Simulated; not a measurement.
# RbO3Fe, PBEsol +U with spin-orbit coupling: a self-consistent calculation at fixed positions

Program: an electronic-structure code (development build), plane waves with its own PAW datasets. The cell is a known structure type with other elements put in, at an estimated volume. It was generated, and needn't be a real material.

## Input

Lengths are in Å, energies in eV and positions fractional. Keys for the starting density, mixing and convergence are left out.

```yaml
crystal:
  lattice:
    - [3.060975, 3.064613, 0.0]
    - [3.060975, -3.064613, 0.0]
    - [0.0, 0.0, -4.296798]
  atoms:
    - { symbol: Rb, position: [0.0, 0.0, 0.0] }
    - { symbol: O, position: [0.482, 0.038, 0.5] }
    - { symbol: O, position: [0.962, 0.518, 0.5] }
    - { symbol: O, position: [0.48, 0.52, 0.0] }
    - { symbol: Fe, position: [0.469, 0.531, 0.5], spin: 4, spin_axis: [0.0, 0.0, -1.0] }
kpoints:
  mp_grid: { grid: [4, 4, 4], shift: [0.5, 0.5, 0.0] }
magnetization:
  noncollinear: true
  spin_orbit: true
scf:
  occupations: { method: fermi_dirac, width: 0.1289 }
hamiltonian:
  pseudopotentials: { kind: paw_fr }
  xc: pbesol
  hubbard:
    projectors: all-electron-ortho-atomic
    sites: [{ species: Fe, l: d, u_eff: 5.96 }]
basis:
  ecutwfc: 420
```

## Result

- Free energy: -9341.9308 eV per cell, -1868.3862 eV per atom (its zero depends on the PAW datasets)
- Energy extrapolated to zero smearing: -9341.8162 eV per cell
- Valence electrons: 43
- k-points at the start of the run: 30
- Spin: spinor wavefunctions
- Total spin moment of the cell: about (0.0, 0.0, -6.9) μB

Electrons near each atom are the smooth valence density's integral over a sphere (radii in Å: Rb 1.40, O 0.95, Fe 1.40). The spheres may overlap, only waves up to 11 Å⁻¹ are summed, and the values aren't ionic charges. The spin moments are the program's own, under a smooth weight round each atom that overlaps its neighbours', so an atom can show some of a neighbour's spin and they needn't add up to the total.

| Atom | Electrons | Spin moment (x, y, z), μB |
|---|---|---|
| Rb 1 | 7.48 | 0.00, 0.00, -0.01 |
| O 2 | 5.41 | 0.00, 0.00, -0.93 |
| O 3 | 5.41 | 0.00, 0.00, -0.93 |
| O 4 | 5.42 | 0.00, 0.00, -0.92 |
| Fe 5 | 14.97 | 0.00, 0.00, -4.11 |

Eigenvalues of the Hubbard occupation matrices (spin and orbital together):

- Fe 5 3d: 0.11 0.11 0.12 0.22 0.22 0.99 0.99 1.00 1.00 1.00

Long-wave Fourier components of the smooth valence density, as its integral over the cell times exp(-iG·r), in electrons:

| h k l | d, Å | Re | Im |
|---|---|---|---|
| 0 1 0 | 4.331 | -12.1 | 2.51 |
| 1 0 0 | 4.331 | -12.1 | -2.51 |
| 0 0 1 | 4.297 | -12.2 | 0.00 |
| 1 -1 0 | 3.065 | 10.6 | 2.27 |
| 1 1 0 | 3.061 | 11.1 | 0.00 |
| 0 1 1 | 3.050 | 10.9 | -1.04 |
| 0 1 -1 | 3.050 | 10.9 | -1.04 |
| 1 0 1 | 3.050 | 10.9 | 1.04 |
| 1 0 -1 | 3.050 | 10.9 | 1.04 |
| 1 -1 1 | 2.495 | 4.76 | -0.19 |
| 1 -1 -1 | 2.495 | 4.76 | -0.19 |
| 1 1 1 | 2.493 | 4.54 | 0.00 |
| 1 1 -1 | 2.493 | 4.54 | 0.00 |
| 0 2 0 | 2.166 | 19.7 | -6.42 |

This state isn't known to be the ground state.
